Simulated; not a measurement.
# PbPd3, r2SCAN: a self-consistent calculation at fixed positions

Program: an electronic-structure code (development build), plane waves with its own PAW datasets. The cell is a known structure type with other elements put in, at an estimated volume. It was generated, and needn't be a real material.

## Input

Lengths are in Å, energies in eV and positions fractional. Keys for the starting density, mixing and convergence are left out.

```yaml
crystal:
  lattice:
    - [3.97193236, 0.0, 0.0]
    - [0.0, 3.97193236, 0.0]
    - [0.0, 0.0, 3.97193236]
  atoms:
    - { symbol: Pb, position: [0.0, 0.0, 0.0] }
    - { symbol: Pd, position: [0.0, 0.5, 0.5] }
    - { symbol: Pd, position: [0.5, 0.0, 0.5] }
    - { symbol: Pd, position: [0.5, 0.5, 0.0] }
kpoints:
  mp_grid: { grid: [5, 5, 5], shift: [0.0, 0.0, 0.0] }
magnetization:
  spin_polarized: false
scf:
  occupations: { method: fermi_dirac, width: 0.1114 }
  lower_state_search: "off"
hamiltonian:
  pseudopotentials: { kind: paw }
  xc: r2scan
basis:
  ecutwfc: 500
```

## Result

- Free energy: -32879.1861 eV per cell, -8219.7965 eV per atom (its zero depends on the PAW datasets)
- Energy extrapolated to zero smearing: -32879.1588 eV per cell
- Valence electrons: 68
- k-points at the start of the run: 10
- Spin: not polarised

Electrons near each atom are the smooth valence density's integral over a sphere (radii in Å: Pb 1.40, Pd 1.40). The spheres may overlap, only waves up to 11 Å⁻¹ are summed, and the values aren't ionic charges.

| Atom | Electrons |
|---|---|
| Pb 1 | 12.26 |
| Pd 2 | 17.48 |
| Pd 3 | 17.48 |
| Pd 4 | 17.48 |

Long-wave Fourier components of the smooth valence density, as its integral over the cell times exp(-iG·r), in electrons:

| h k l | d, Å | Re | Im |
|---|---|---|---|
| 0 0 1 | 3.972 | -4.47 | 0.00 |
| 0 1 0 | 3.972 | -4.47 | 0.00 |
| 1 0 0 | 3.972 | -4.47 | 0.00 |
| 0 1 1 | 2.809 | -4.09 | 0.00 |
| 0 1 -1 | 2.809 | -4.09 | 0.00 |
| 1 0 1 | 2.809 | -4.09 | 0.00 |
| 1 0 -1 | 2.809 | -4.09 | 0.00 |
| 1 1 0 | 2.809 | -4.09 | 0.00 |
| 1 -1 0 | 2.809 | -4.09 | 0.00 |
| 1 1 1 | 2.293 | 32.2 | 0.00 |
| 1 1 -1 | 2.293 | 32.2 | 0.00 |
| 1 -1 1 | 2.293 | 32.2 | 0.00 |
| 1 -1 -1 | 2.293 | 32.2 | 0.00 |
| 0 0 2 | 1.986 | 26.2 | 0.00 |

This state isn't known to be the ground state.
